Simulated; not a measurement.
# Fe4P4O12, PBE: a self-consistent calculation at fixed positions

Program: an electronic-structure code (development build), plane waves with its own PAW datasets. The cell is a known structure type with other elements put in, at an estimated volume. It was generated, and needn't be a real material.

## Input

Lengths are in Å, energies in eV and positions fractional. Keys for the starting density, mixing and convergence are left out.

```yaml
crystal:
  lattice:
    - [0.0, 8.00519533, 0.0]
    - [4.62180442, 0.0, 0.0]
    - [0.0, -2.6683991, 4.42192069]
  atoms:
    - { symbol: Fe, position: [0.0, 0.0, 0.0], spin: 4.0 }
    - { symbol: Fe, position: [0.5, 0.5, 0.0], spin: 4.0 }
    - { symbol: Fe, position: [0.0, 0.5, 0.5], spin: -4.0 }
    - { symbol: Fe, position: [0.5, 0.0, 0.5], spin: -4.0 }
    - { symbol: P, position: [0.25, 0.0, 0.75], spin: 0.0 }
    - { symbol: P, position: [0.75, 0.5, 0.75], spin: 0.0 }
    - { symbol: P, position: [0.25, 0.5, 0.25], spin: 0.0 }
    - { symbol: P, position: [0.75, 0.0, 0.25], spin: 0.0 }
    - { symbol: O, position: [0.25, 0.2896, 0.75], spin: 0.0 }
    - { symbol: O, position: [0.75, 0.7896, 0.75], spin: 0.0 }
    - { symbol: O, position: [0.3948, 0.8552, 0.75], spin: 0.0 }
    - { symbol: O, position: [0.8948, 0.3552, 0.75], spin: 0.0 }
    - { symbol: O, position: [0.1052, 0.8552, 0.75], spin: 0.0 }
    - { symbol: O, position: [0.6052, 0.3552, 0.75], spin: 0.0 }
    - { symbol: O, position: [0.25, 0.2104, 0.25], spin: 0.0 }
    - { symbol: O, position: [0.75, 0.7104, 0.25], spin: 0.0 }
    - { symbol: O, position: [0.1052, 0.6448, 0.25], spin: 0.0 }
    - { symbol: O, position: [0.6052, 0.1448, 0.25], spin: 0.0 }
    - { symbol: O, position: [0.3948, 0.6448, 0.25], spin: 0.0 }
    - { symbol: O, position: [0.8948, 0.1448, 0.25], spin: 0.0 }
kpoints:
  mp_grid: { grid: [3, 4, 4], shift: [0.0, 0.0, 0.5] }
magnetization:
  spin_polarized: true
scf:
  occupations: { method: gaussian, width: 0.0771 }
hamiltonian:
  pseudopotentials: { kind: paw }
  xc: pbe
basis:
  ecutwfc: 420
```

## Result

- Free energy: -27724.4018 eV per cell, -1386.2201 eV per atom (its zero depends on the PAW datasets)
- Energy extrapolated to zero smearing: -27724.3940 eV per cell
- Valence electrons: 156
- k-points at the start of the run: 24 (the crystal's symmetry wasn't imposed)
- Spin: collinear
- Total spin moment of the cell: about 0.0 μB

Electrons near each atom are the smooth valence density's integral over a sphere (radii in Å: Fe 1.40, P 1.39, O 0.95). The spheres may overlap, only waves up to 11 Å⁻¹ are summed, and the values aren't ionic charges. The spin moments are the program's own, from other spheres that don't overlap.

| Atom | Electrons | Spin moment, μB |
|---|---|---|
| Fe 1 | 16.48 | 2.46 |
| Fe 2 | 16.47 | 2.45 |
| Fe 3 | 16.48 | -2.46 |
| Fe 4 | 16.47 | -2.45 |
| P 5 | 12.01 | 0.00 |
| P 6 | 12.01 | 0.00 |
| P 7 | 12.01 | 0.00 |
| P 8 | 12.01 | 0.00 |
| O 9 | 6.22 | 0.00 |
| O 10 | 6.22 | 0.00 |
| O 11 | 6.22 | 0.00 |
| O 12 | 6.22 | 0.00 |
| O 13 | 6.22 | 0.00 |
| O 14 | 6.22 | 0.00 |
| O 15 | 6.22 | 0.00 |
| O 16 | 6.22 | 0.00 |
| O 17 | 6.22 | 0.00 |
| O 18 | 6.22 | 0.00 |
| O 19 | 6.22 | 0.00 |
| O 20 | 6.22 | 0.00 |

Long-wave Fourier components of the smooth valence density, as its integral over the cell times exp(-iG·r), in electrons:

| h k l | d, Å | Re | Im |
|---|---|---|---|
| 1 1 -1 | 3.427 | 31.0 | 0.00 |
| 1 -1 -1 | 3.427 | 31.0 | 0.00 |
| 2 0 0 | 3.427 | 31.0 | 0.00 |
| 2 1 -1 | 2.950 | 0.04 | 0.00 |
| 2 -1 -1 | 2.950 | 0.04 | 0.00 |
| 2 1 0 | 2.753 | 0.06 | 0.00 |
| 2 -1 0 | 2.753 | -0.06 | 0.00 |
| 1 1 1 | 2.554 | 54.4 | 0.00 |
| 1 -1 1 | 2.554 | 54.4 | 0.00 |
| 2 0 -2 | 2.554 | 54.4 | 0.00 |
| 1 0 -2 | 2.518 | 0.06 | 0.00 |
| 0 2 0 | 2.311 | 21.9 | 0.00 |
| 3 1 -1 | 2.311 | 21.9 | 0.00 |
| 3 -1 -1 | 2.311 | 21.9 | 0.00 |

A later search on this cell and these settings reached a state 1.2 meV per atom lower, so the state above isn't the ground state.
